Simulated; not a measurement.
# PtCoF6, PBE +U: a self-consistent calculation at fixed positions

Program: an electronic-structure code (development build), plane waves with its own PAW datasets. The cell is strained, with displaced atoms. It was generated, and needn't be a real material.

## Input

Lengths are in Å, energies in eV and positions fractional. Keys for the starting density, mixing and convergence are left out.

```yaml
crystal:
  lattice:
    - [4.82641, -0.010045, 0.039675]
    - [-2.421904, 4.114277, -0.073587]
    - [0.042327, -2.796641, 4.560424]
  atoms:
    - { symbol: Pt, position: [0.963419, 0.983983, 0.992443] }
    - { symbol: Co, position: [0.508352, 0.981444, 0.489245] }
    - { symbol: F, position: [0.216072, 0.842873, 0.758936] }
    - { symbol: F, position: [0.898696, 0.099517, 0.696425] }
    - { symbol: F, position: [0.689704, 0.560395, 0.787885] }
    - { symbol: F, position: [0.754615, 0.055921, 0.222859] }
    - { symbol: F, position: [0.11152, 0.881543, 0.200475] }
    - { symbol: F, position: [0.34651, 0.467927, 0.217845] }
kpoints:
  mp_grid: { grid: [5, 5, 4], shift: [0.5, 0.5, 0.5] }
magnetization:
  spin_polarized: true
scf:
  occupations: { method: fermi_dirac, width: 0.0943 }
hamiltonian:
  pseudopotentials: { kind: paw }
  xc: pbe
  hubbard:
    projectors: all-electron-ortho-atomic
    sites: [{ species: Co, l: d, u_eff: 4.17 }]
basis:
  ecutwfc: 420
```

## Result

- Free energy: -22483.6840 eV per cell, -2810.4605 eV per atom (its zero depends on the PAW datasets)
- Energy extrapolated to zero smearing: -22483.6840 eV per cell
- Valence electrons: 77
- k-points at the start of the run: 50
- Spin: collinear
- Total spin moment of the cell: about 3.0 μB

Electrons near each atom are the smooth valence density's integral over a sphere (radii in Å: Pt 1.40, Co 1.39, F 0.96). The spheres may overlap, only waves up to 11 Å⁻¹ are summed, and the values aren't ionic charges. The spin moments are the program's own, from other spheres that don't overlap.

| Atom | Electrons | Spin moment, μB |
|---|---|---|
| Pt 1 | 21.20 | 0.02 |
| Co 2 | 16.86 | 2.49 |
| F 3 | 6.82 | 0.03 |
| F 4 | 6.78 | 0.04 |
| F 5 | 7.40 | 0.02 |
| F 6 | 7.19 | 0.03 |
| F 7 | 6.96 | 0.01 |
| F 8 | 6.90 | 0.04 |

Eigenvalues of the Hubbard occupation matrices (spin up; spin down):

- Co 2 3d: 0.99 0.99 1.00 1.00 1.00; 0.05 0.10 0.11 0.99 1.00

Long-wave Fourier components of the smooth valence density, as the integral over the cell of the density times exp(-iG·r), in electrons:

| h k l | d, Å | Re | Im |
|---|---|---|---|
| 0 0 1 | 4.523 | 3.47 | -0.29 |
| 1 0 0 | 3.973 | 4.08 | 4.06 |
| 0 1 -1 | 3.960 | 0.64 | 4.08 |
| 1 -1 0 | 3.955 | 4.15 | 5.01 |
| 1 -1 1 | 3.595 | 33.1 | -3.91 |
| 1 0 -1 | 3.541 | 29.1 | -3.25 |
| 0 1 0 | 3.475 | 31.4 | 7.07 |
| 0 1 -2 | 2.649 | 18.5 | 2.30 |
| 1 0 1 | 2.629 | 14.8 | 3.66 |
| 1 -1 -1 | 2.597 | 15.1 | -3.27 |
| 2 -1 0 | 2.413 | 8.69 | 1.81 |
| 1 -2 1 | 2.386 | 6.62 | -4.50 |
| 1 1 -1 | 2.378 | 4.78 | 1.91 |
| 1 -1 2 | 2.303 | -1.11 | 0.76 |

This state isn't known to be the ground state.
